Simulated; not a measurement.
# Au2Si2Ce, PBE: a self-consistent calculation at fixed positions

Program: an electronic-structure code (development build), plane waves with its own PAW datasets. The cell matches entry 1510380 of the Crystallography Open Database, at 1.038 times its volume per atom.

## Input

Lengths are in Å, energies in eV and positions fractional. Keys for the starting density, mixing and convergence are left out.

```yaml
crystal:
  lattice:
    - [0.0, 4.354647, 0.0]
    - [4.354647, 0.0, 0.0]
    - [2.177323, 2.177323, -5.170086]
  atoms:
    - { symbol: Au, position: [0.75, 0.25, 0.5] }
    - { symbol: Au, position: [0.25, 0.75, 0.5] }
    - { symbol: Si, position: [0.3877, 0.3877, 0.2246] }
    - { symbol: Si, position: [0.6123, 0.6123, 0.7754] }
    - { symbol: Ce, position: [0.0, 0.0, 0.0] }
kpoints:
  mp_grid: { grid: [5, 5, 4], shift: [0.0, 0.0, 0.0] }
magnetization:
  spin_polarized: false
scf:
  occupations: { method: fermi_dirac }
  lower_state_search: "off"
hamiltonian:
  pseudopotentials: { kind: paw }
  xc: pbe
basis:
  ecutwfc: 420
```

## Result

- Free energy: -34148.9091 eV per cell, -6829.7818 eV per atom (its zero depends on the PAW datasets)
- Energy extrapolated to zero smearing: -34148.7912 eV per cell
- Valence electrons: 58
- k-points at the start of the run: 33
- Spin: not polarised

Electrons near each atom are the smooth valence density's integral over a sphere (radii in Å: Au 1.40, Si 1.40, Ce 1.40). The spheres may overlap, only waves up to 11 Å⁻¹ are summed, and the values aren't ionic charges.

| Atom | Electrons |
|---|---|
| Au 1 | 17.97 |
| Au 2 | 17.97 |
| Si 3 | 3.50 |
| Si 4 | 3.50 |
| Ce 5 | 9.26 |

Long-wave Fourier components of the smooth valence density, as its integral over the cell times exp(-iG·r), in electrons:

| h k l | d, Å | Re | Im |
|---|---|---|---|
| 0 0 1 | 5.170 | -22.7 | 0.00 |
| 0 1 0 | 4.013 | 3.73 | 0.00 |
| 0 1 1 | 4.013 | 3.73 | 0.00 |
| 1 0 0 | 4.013 | 3.73 | 0.00 |
| 1 0 1 | 4.013 | 3.73 | 0.00 |
| 1 1 1 | 3.079 | -17.0 | 0.00 |
| 1 -1 0 | 3.079 | -17.0 | 0.00 |
| 0 1 2 | 2.703 | 4.43 | 0.00 |
| 1 0 2 | 2.703 | 4.43 | 0.00 |
| 0 1 -1 | 2.703 | 4.44 | 0.00 |
| 1 0 -1 | 2.703 | 4.44 | 0.00 |
| 1 1 2 | 2.646 | 24.4 | 0.00 |
| 1 1 0 | 2.646 | 24.4 | 0.00 |
| 1 -1 1 | 2.646 | 24.4 | 0.00 |

This state isn't known to be the ground state.
